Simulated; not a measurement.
# Tm3Pd6Si6, PBE: a self-consistent calculation at fixed positions

Program: an electronic-structure code (development build), plane waves with its own PAW datasets. The cell is a slab in vacuum. It was generated, and needn't be a real material.

## Input

Lengths are in Å, energies in eV and positions fractional. Keys for the starting density, mixing and convergence are left out.

```yaml
crystal:
  lattice:
    - [5.669778, 0.0, 0.0]
    - [1.358691, 3.736284, 0.0]
    - [0.0, 0.0, 27.002516]
  atoms:
    - { symbol: Tm, position: [0.028079, 0.959168, 0.014637], spin: 2.0 }
    - { symbol: Tm, position: [0.312896, 0.821176, 0.157355], spin: 2.0 }
    - { symbol: Tm, position: [0.58703, 0.691037, 0.293859], spin: 2.0 }
    - { symbol: Pd, position: [0.600722, 0.690057, 0.047924], spin: 1.0 }
    - { symbol: Pd, position: [0.8677, 0.53132, 0.183527], spin: 1.0 }
    - { symbol: Pd, position: [0.168438, 0.389878, 0.327706], spin: 1.0 }
    - { symbol: Pd, position: [0.74578, 0.132201, 0.124829], spin: 1.0 }
    - { symbol: Pd, position: [0.001076, 0.930751, 0.260251], spin: 1.0 }
    - { symbol: Pd, position: [0.284305, 0.83677, 0.399107], spin: 1.0 }
    - { symbol: Si, position: [0.361769, 0.308483, 0.068783] }
    - { symbol: Si, position: [0.679996, 0.134522, 0.210384] }
    - { symbol: Si, position: [0.941679, 0.938654, 0.347064] }
    - { symbol: Si, position: [0.952673, 0.511962, 0.104834] }
    - { symbol: Si, position: [0.242827, 0.342164, 0.248486] }
    - { symbol: Si, position: [0.531023, 0.17587, 0.385888] }
kpoints:
  mp_grid: { grid: [4, 5, 1], shift: [0.5, 0.5, 0.0] }
magnetization:
  spin_polarized: true
scf:
  occupations: { method: fermi_dirac }
hamiltonian:
  pseudopotentials: { kind: paw }
  xc: pbe
basis:
  ecutwfc: 420
```

## Result

- Free energy: -84393.4814 eV per cell, -5626.2321 eV per atom (its zero depends on the PAW datasets)
- Energy extrapolated to zero smearing: -84393.0581 eV per cell
- Valence electrons: 201
- k-points at the start of the run: 10
- Spin: collinear

Electrons near each atom are the smooth valence density's integral over a sphere (radii in Å: Tm 1.40, Pd 1.40, Si 1.40). The spheres may overlap, only waves up to 11 Å⁻¹ are summed, and the values aren't ionic charges. The spin moments are the program's own, from other spheres that don't overlap.

| Atom | Electrons | Spin moment, μB |
|---|---|---|
| Tm 1 | 20.76 | 1.26 |
| Tm 2 | 20.82 | 1.41 |
| Tm 3 | 20.87 | 1.41 |
| Pd 4 | 17.45 | 0.00 |
| Pd 5 | 17.90 | 0.01 |
| Pd 6 | 17.84 | 0.00 |
| Pd 7 | 17.82 | 0.00 |
| Pd 8 | 17.86 | 0.00 |
| Pd 9 | 17.43 | 0.00 |
| Si 10 | 3.57 | 0.00 |
| Si 11 | 4.18 | 0.00 |
| Si 12 | 3.94 | 0.00 |
| Si 13 | 4.19 | 0.00 |
| Si 14 | 3.97 | 0.00 |
| Si 15 | 3.44 | 0.00 |

Long-wave Fourier components of the smooth valence density, as its integral over the cell times exp(-iG·r), in electrons:

| h k l | d, Å | Re | Im |
|---|---|---|---|
| 0 0 1 | 27.003 | 44.6 | -139 |
| 0 0 2 | 13.501 | -29.7 | -21.1 |
| 0 0 3 | 9.001 | 26.0 | -17.2 |
| 0 0 4 | 6.751 | -5.05 | -23.3 |
| 0 0 5 | 5.401 | 7.64 | 5.62 |
| 1 0 0 | 5.328 | 11.7 | -4.07 |
| 1 0 1 | 5.228 | 8.31 | 19.8 |
| 1 0 -1 | 5.228 | 12.6 | 29.8 |
| 1 0 2 | 4.956 | 28.0 | -4.12 |
| 1 0 -2 | 4.956 | -32.2 | -1.10 |
| 1 0 3 | 4.585 | -2.88 | 3.49 |
| 1 0 -3 | 4.585 | 14.5 | -28.7 |
| 0 0 6 | 4.500 | 28.0 | 1.33 |
| 1 0 4 | 4.183 | 33.0 | 22.8 |

This state isn't known to be the ground state. An open f shell has many self-consistent states, and a run often ends in a higher one.
